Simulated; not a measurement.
# EuPd3B, PBE +U: a self-consistent calculation at fixed positions

Program: an electronic-structure code (development build), plane waves with its own PAW datasets. The cell is strained, with displaced atoms. It was generated, and needn't be a real material.

## Input

Lengths are in Å, energies in eV and positions fractional. Keys for the starting density, mixing and convergence are left out.

```yaml
crystal:
  lattice:
    - [4.306637, -0.021329, 0.038901]
    - [-0.021329, 4.262319, 0.124999]
    - [0.038901, 0.124999, 4.195474]
  atoms:
    - { symbol: Eu, position: [0.951104, 0.970368, 0.001883] }
    - { symbol: Pd, position: [0.988921, 0.49577, 0.477068] }
    - { symbol: Pd, position: [0.537048, 0.930377, 0.505822] }
    - { symbol: Pd, position: [0.471091, 0.536956, 0.967553] }
    - { symbol: B, position: [0.499801, 0.460961, 0.495218] }
kpoints:
  mp_grid: { grid: [4, 4, 4], shift: [0.0, 0.5, 0.5] }
magnetization:
  spin_polarized: true
scf:
  occupations: { method: fermi_dirac }
hamiltonian:
  pseudopotentials: { kind: paw }
  xc: pbe
  hubbard:
    projectors: all-electron-ortho-atomic
    sites:
      - { species: Eu, l: f, u: 4.64, j: 0.63 }
      - { species: Pd, l: d, u: 3.22, j: 0.64 }
basis:
  ecutwfc: 420
```

## Result

- Free energy: -29839.2948 eV per cell, -5967.8590 eV per atom (its zero depends on the PAW datasets)
- Energy extrapolated to zero smearing: -29839.2396 eV per cell
- Valence electrons: 74
- k-points at the start of the run: 32
- Spin: collinear
- Total spin moment of the cell: about 7.0 μB

Electrons near each atom are the smooth valence density's integral over a sphere (radii in Å: Eu 1.40, Pd 1.40, B 1.15). The spheres may overlap, only waves up to 11 Å⁻¹ are summed, and the values aren't ionic charges. The spin moments are the program's own, from other spheres that don't overlap.

| Atom | Electrons | Spin moment, μB |
|---|---|---|
| Eu 1 | 15.04 | 6.74 |
| Pd 2 | 17.57 | -0.01 |
| Pd 3 | 17.72 | -0.01 |
| Pd 4 | 17.67 | -0.01 |
| B 5 | 3.17 | -0.01 |

Long-wave Fourier components of the smooth valence density, as its integral over the cell times exp(-iG·r), in electrons:

| h k l | d, Å | Re | Im |
|---|---|---|---|
| 1 0 0 | 4.306 | -3.89 | 5.54 |
| 0 1 0 | 4.256 | -5.02 | 10.9 |
| 0 0 1 | 4.189 | -4.03 | 1.17 |
| 0 1 1 | 3.078 | 0.01 | -0.19 |
| 1 -1 0 | 3.044 | 0.90 | 12.5 |
| 1 0 1 | 3.031 | -0.31 | -7.18 |
| 1 1 0 | 3.011 | -1.53 | 0.86 |
| 1 0 -1 | 2.975 | -1.29 | 1.88 |
| 0 1 -1 | 2.901 | 1.39 | 0.42 |
| 1 1 1 | 2.511 | 35.5 | 9.11 |
| 1 -1 -1 | 2.497 | 34.5 | -3.47 |
| 1 -1 1 | 2.429 | 31.4 | 2.15 |
| 1 1 -1 | 2.384 | 33.4 | 2.98 |
| 2 0 0 | 2.153 | 29.3 | 4.25 |

This state isn't known to be the ground state.
